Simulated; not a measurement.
# Hg3Sr3O6, a composed functional: a self-consistent calculation at fixed positions

Program: an electronic-structure code (development build), plane waves with its own PAW datasets. The cell is a known structure type with other elements put in, at an estimated volume, with no exact symmetry. It was generated, and needn't be a real material.

## Input

Lengths are in Å, energies in eV and positions fractional. Keys for the starting density, mixing and convergence are left out.

```yaml
crystal:
  lattice:
    - [3.85014548, 0.00315035, -0.02345641]
    - [-1.92234417, 3.380488, 0.01085802]
    - [-0.11620851, -0.0049791, 19.2775832]
  atoms:
    - { symbol: Hg, position: [0.396769, 0.993823, 0.681311] }
    - { symbol: Hg, position: [0.007738, 0.448794, 0.319313] }
    - { symbol: Hg, position: [0.522353, 0.611827, 0.002744] }
    - { symbol: Sr, position: [0.362434, 0.007911, 0.161491] }
    - { symbol: Sr, position: [0.070411, 0.388804, 0.843058] }
    - { symbol: Sr, position: [0.65446, 0.667357, 0.506652] }
    - { symbol: O, position: [0.679435, 0.621626, 0.095295] }
    - { symbol: O, position: [0.39718, 0.036889, 0.773752] }
    - { symbol: O, position: [0.032744, 0.399823, 0.437007] }
    - { symbol: O, position: [0.634588, 0.687295, 0.894936] }
    - { symbol: O, position: [0.978925, 0.411572, 0.231508] }
    - { symbol: O, position: [0.385131, 0.966016, 0.579821] }
kpoints:
  mp_grid: { grid: [5, 5, 1], shift: [0.0, 0.5, 0.5] }
magnetization:
  spin_polarized: false
scf:
  occupations: { method: fermi_dirac, width: 0.0812 }
  lower_state_search: "off"
hamiltonian:
  pseudopotentials: { kind: paw }
  xc: { exchange: slater, correlation: pbe }
basis:
  ecutwfc: 420
```

## Result

- Free energy: -53772.4077 eV per cell, -4481.0340 eV per atom (its zero depends on the PAW datasets)
- Energy extrapolated to zero smearing: -53772.3979 eV per cell
- Valence electrons: 126
- k-points at the start of the run: 13
- Spin: not polarised

Electrons near each atom are the smooth valence density's integral over a sphere (radii in Å: Hg 1.40, Sr 1.40, O 0.95). The spheres may overlap, only waves up to 11 Å⁻¹ are summed, and the values aren't ionic charges.

| Atom | Electrons |
|---|---|
| Hg 1 | 19.16 |
| Hg 2 | 19.18 |
| Hg 3 | 18.84 |
| Sr 4 | 8.08 |
| Sr 5 | 8.21 |
| Sr 6 | 8.06 |
| O 7 | 5.63 |
| O 8 | 5.70 |
| O 9 | 5.43 |
| O 10 | 5.54 |
| O 11 | 5.84 |
| O 12 | 5.56 |

Long-wave Fourier components of the smooth valence density, as the integral over the cell of the density times exp(-iG·r), in electrons:

| h k l | d, Å | Re | Im |
|---|---|---|---|
| 0 0 1 | 19.276 | 4.35 | 0.85 |
| 0 0 2 | 9.638 | -4.50 | -1.20 |
| 0 0 3 | 6.426 | 17.3 | 0.81 |
| 0 0 4 | 4.819 | 6.79 | -2.89 |
| 0 0 5 | 3.855 | -9.61 | -3.81 |
| 0 1 0 | 3.382 | -15.0 | 8.26 |
| 1 0 0 | 3.348 | -15.5 | -7.30 |
| 1 -1 0 | 3.344 | -18.2 | 4.74 |
| 0 1 -1 | 3.332 | -6.41 | -18.1 |
| 0 1 1 | 3.331 | -17.6 | 40.3 |
| 1 0 -1 | 3.305 | -25.9 | 35.1 |
| 1 -1 -1 | 3.300 | 15.8 | 3.59 |
| 1 0 1 | 3.293 | -6.06 | -20.0 |
| 1 -1 1 | 3.289 | 35.9 | 9.58 |

This state isn't known to be the ground state.
